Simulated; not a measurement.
# Ag2Sb2La2, a composed functional: a self-consistent calculation at fixed positions

Program: an electronic-structure code (development build), plane waves with its own PAW datasets. The cell is a known structure type with other elements put in, then strained and with its atoms displaced. It was generated, and needn't be a real material.

## Input

Lengths are in Å, energies in eV and positions fractional. Keys for the starting density, mixing and convergence are left out.

```yaml
crystal:
  lattice:
    - [4.953218, -0.001205, 0.002402]
    - [-2.477652, 4.291219, -0.002882]
    - [0.003767, -0.003044, 7.770889]
  atoms:
    - { symbol: Ag, position: [0.654971, 0.320341, 0.304502] }
    - { symbol: Ag, position: [0.340232, 0.672273, 0.799354] }
    - { symbol: Sb, position: [0.677102, 0.340778, 0.725282] }
    - { symbol: Sb, position: [0.314246, 0.66428, 0.219468] }
    - { symbol: La, position: [0.004785, 0.009008, 0.007955] }
    - { symbol: La, position: [0.988806, 0.992892, 0.498052] }
kpoints:
  mp_grid: { grid: [3, 3, 1], shift: [0, 0, 0] }
magnetization:
  spin_polarized: false
scf:
  occupations: { method: fermi_dirac }
hamiltonian:
  pseudopotentials: { kind: paw }
  xc: { preset: r2scan0, exx: 0.119 }
basis:
  ecutwfc: 500
```

## Result

The hybrid ran on the mesh above. Its free energy and density were then corrected to a 4×4×3 mesh, by adding the change that an r2SCAN run showed between the two meshes.

- Free energy: -40739.6543 eV per cell, -6789.9424 eV per atom (its zero depends on the PAW datasets)
- Valence electrons: 90
- k-points at the start of the run: 5
- Spin: not polarised

Electrons near each atom are the smooth valence density's integral over a sphere (radii in Å: Ag 1.40, Sb 1.40, La 1.40). The spheres may overlap, only waves up to 11 Å⁻¹ are summed, and the values aren't ionic charges.

| Atom | Electrons |
|---|---|
| Ag 1 | 18.09 |
| Ag 2 | 18.08 |
| Sb 3 | 13.16 |
| Sb 4 | 13.19 |
| La 5 | 8.14 |
| La 6 | 8.14 |

Long-wave Fourier components of the smooth valence density, as its integral over the cell times exp(-iG·r), in electrons:

| h k l | d, Å | Re | Im |
|---|---|---|---|
| 0 0 1 | 7.771 | -0.07 | -0.30 |
| 1 -1 0 | 4.291 | -15.3 | -0.08 |
| 0 1 0 | 4.291 | -13.1 | -0.20 |
| 1 0 0 | 4.289 | -13.7 | -0.26 |
| 0 0 2 | 3.885 | -32.4 | 10.2 |
| 1 -1 1 | 3.758 | -6.61 | 11.5 |
| 0 1 -1 | 3.757 | 6.82 | 12.1 |
| 1 0 1 | 3.756 | 4.45 | -12.2 |
| 0 1 1 | 3.755 | -7.13 | 9.53 |
| 1 0 -1 | 3.754 | -3.85 | -11.0 |
| 1 -1 -1 | 3.754 | 6.49 | 10.6 |
| 1 -1 2 | 2.882 | 26.6 | -4.24 |
| 0 1 -2 | 2.881 | 23.1 | 3.64 |
| 1 0 2 | 2.880 | 23.5 | -5.35 |

This state isn't known to be the ground state.
